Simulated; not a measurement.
# Sn2ZnNa5, r2SCAN: a self-consistent calculation at fixed positions

Program: an electronic-structure code (development build), plane waves with its own PAW datasets. The cell is a crystal's, with a point defect. It was generated, and needn't be a real material.

## Input

Lengths are in Å, energies in eV and positions fractional. Keys for the starting density, mixing and convergence are left out.

```yaml
crystal:
  lattice:
    - [-0.010743, 5.507557, -0.013065]
    - [4.914105, -2.763668, 0.049238]
    - [1.195948, 0.019451, -9.365888]
  atoms:
    - { symbol: Sn, position: [0.104226, 0.315071, 0.751738] }
    - { symbol: Sn, position: [0.887405, 0.749972, 0.230657] }
    - { symbol: Zn, position: [0.993234, 0.004951, 0.010933] }
    - { symbol: Na, position: [0.532724, 0.030011, 0.268184] }
    - { symbol: Na, position: [0.368811, 0.614638, 0.047144] }
    - { symbol: Na, position: [0.702105, 0.407066, 0.942582] }
    - { symbol: Na, position: [0.133367, 0.28701, 0.392446] }
    - { symbol: Na, position: [0.862003, 0.664205, 0.597601] }
kpoints:
  mp_grid: { grid: [4, 4, 2], shift: [0.0, 0.0, 0.5] }
magnetization:
  spin_polarized: false
scf:
  occupations: { method: fermi_dirac }
  lower_state_search: "off"
hamiltonian:
  pseudopotentials: { kind: paw }
  xc: r2scan
basis:
  ecutwfc: 500
```

## Result

- Free energy: -22846.3371 eV per cell, -2855.7921 eV per atom (its zero depends on the PAW datasets)
- Energy extrapolated to zero smearing: -22846.2987 eV per cell
- Valence electrons: 85
- k-points at the start of the run: 16
- Spin: not polarised

Electrons near each atom are the smooth valence density's integral over a sphere (radii in Å: Sn 1.40, Zn 1.40, Na 1.40). The spheres may overlap, only waves up to 11 Å⁻¹ are summed, and the values aren't ionic charges.

| Atom | Electrons |
|---|---|
| Sn 1 | 12.15 |
| Sn 2 | 12.40 |
| Zn 3 | 11.34 |
| Na 4 | 8.26 |
| Na 5 | 8.28 |
| Na 6 | 8.25 |
| Na 7 | 8.20 |
| Na 8 | 8.18 |

Long-wave Fourier components of the smooth valence density, as its integral over the cell times exp(-iG·r), in electrons:

| h k l | d, Å | Re | Im |
|---|---|---|---|
| 0 0 1 | 9.376 | 14.8 | -9.08 |
| 0 1 0 | 4.875 | -4.55 | -0.78 |
| 1 -1 0 | 4.804 | 17.4 | 2.51 |
| 1 0 0 | 4.786 | 22.7 | 4.35 |
| 0 0 2 | 4.688 | -2.95 | -1.08 |
| 0 1 1 | 4.550 | 16.2 | -11.7 |
| 1 0 1 | 4.374 | 0.99 | 9.41 |
| 1 -1 -1 | 4.373 | 10.0 | 0.97 |
| 1 -1 1 | 4.185 | -0.75 | 1.62 |
| 1 0 -1 | 4.160 | -6.80 | -5.07 |
| 0 1 -1 | 4.130 | -10.9 | 15.9 |
| 0 1 2 | 3.598 | 15.9 | 3.04 |
| 1 0 2 | 3.458 | 2.88 | -2.51 |
| 1 -1 -2 | 3.450 | 13.4 | 2.11 |

This state isn't known to be the ground state.
